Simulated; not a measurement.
# Si2Zr4, r2SCAN: a self-consistent calculation at fixed positions

Program: an electronic-structure code (development build), plane waves with its own PAW datasets. The cell matches entry 1540891 of the Crystallography Open Database, at 1.042 times its volume per atom.

## Input

Lengths are in Å, energies in eV and positions fractional. Keys for the starting density, mixing and convergence are left out.

```yaml
crystal:
  lattice:
    - [-3.33585224, 3.33585224, 2.72302055]
    - [3.33585224, -3.33585224, 2.72302055]
    - [3.33585224, 3.33585224, -2.72302055]
  atoms:
    - { symbol: Si, position: [0.25, 0.25, 0.0] }
    - { symbol: Si, position: [0.75, 0.75, 0.0] }
    - { symbol: Zr, position: [0.667, 0.167, 0.834] }
    - { symbol: Zr, position: [0.167, 0.333, 0.5] }
    - { symbol: Zr, position: [0.333, 0.833, 0.166] }
    - { symbol: Zr, position: [0.833, 0.667, 0.5] }
kpoints:
  mp_grid: { grid: [4, 4, 4], shift: [0.5, 0.5, 0.5] }
magnetization:
  spin_polarized: false
scf:
  occupations: { method: gaussian, width: 0.0236 }
  lower_state_search: "off"
hamiltonian:
  pseudopotentials: { kind: paw }
  xc: r2scan
basis:
  ecutwfc: 500
```

## Result

- Free energy: -18062.9988 eV per cell, -3010.4998 eV per atom (its zero depends on the PAW datasets)
- Energy extrapolated to zero smearing: -18062.9969 eV per cell
- Valence electrons: 56
- k-points at the start of the run: 11
- Spin: not polarised

Electrons near each atom are the smooth valence density's integral over a sphere (radii in Å: Si 1.40, Zr 1.40). The spheres may overlap, only waves up to 11 Å⁻¹ are summed, and the values aren't ionic charges.

| Atom | Electrons |
|---|---|
| Si 1 | 3.59 |
| Si 2 | 3.59 |
| Zr 3 | 9.97 |
| Zr 4 | 9.97 |
| Zr 5 | 9.97 |
| Zr 6 | 9.97 |

Long-wave Fourier components of the smooth valence density, as its integral over the cell times exp(-iG·r), in electrons:

| h k l | d, Å | Re | Im |
|---|---|---|---|
| 0 0 1 | 4.718 | -3.86 | 0.00 |
| 1 -1 0 | 4.718 | -3.86 | 0.00 |
| 1 -1 1 | 3.336 | -10.5 | 0.00 |
| 1 -1 -1 | 3.336 | -10.5 | 0.00 |
| 1 1 -1 | 2.723 | 19.0 | 0.00 |
| 0 1 1 | 2.617 | 14.6 | 0.00 |
| 0 1 -2 | 2.617 | -14.6 | 0.00 |
| 1 0 1 | 2.617 | -14.6 | 0.00 |
| 1 0 -2 | 2.617 | 14.6 | 0.00 |
| 1 -2 0 | 2.617 | -14.6 | 0.00 |
| 1 -2 1 | 2.617 | 14.6 | 0.00 |
| 2 -1 0 | 2.617 | 14.6 | 0.00 |
| 2 -1 -1 | 2.617 | -14.6 | 0.00 |
| 0 0 2 | 2.359 | 4.88 | 0.00 |

This state isn't known to be the ground state.
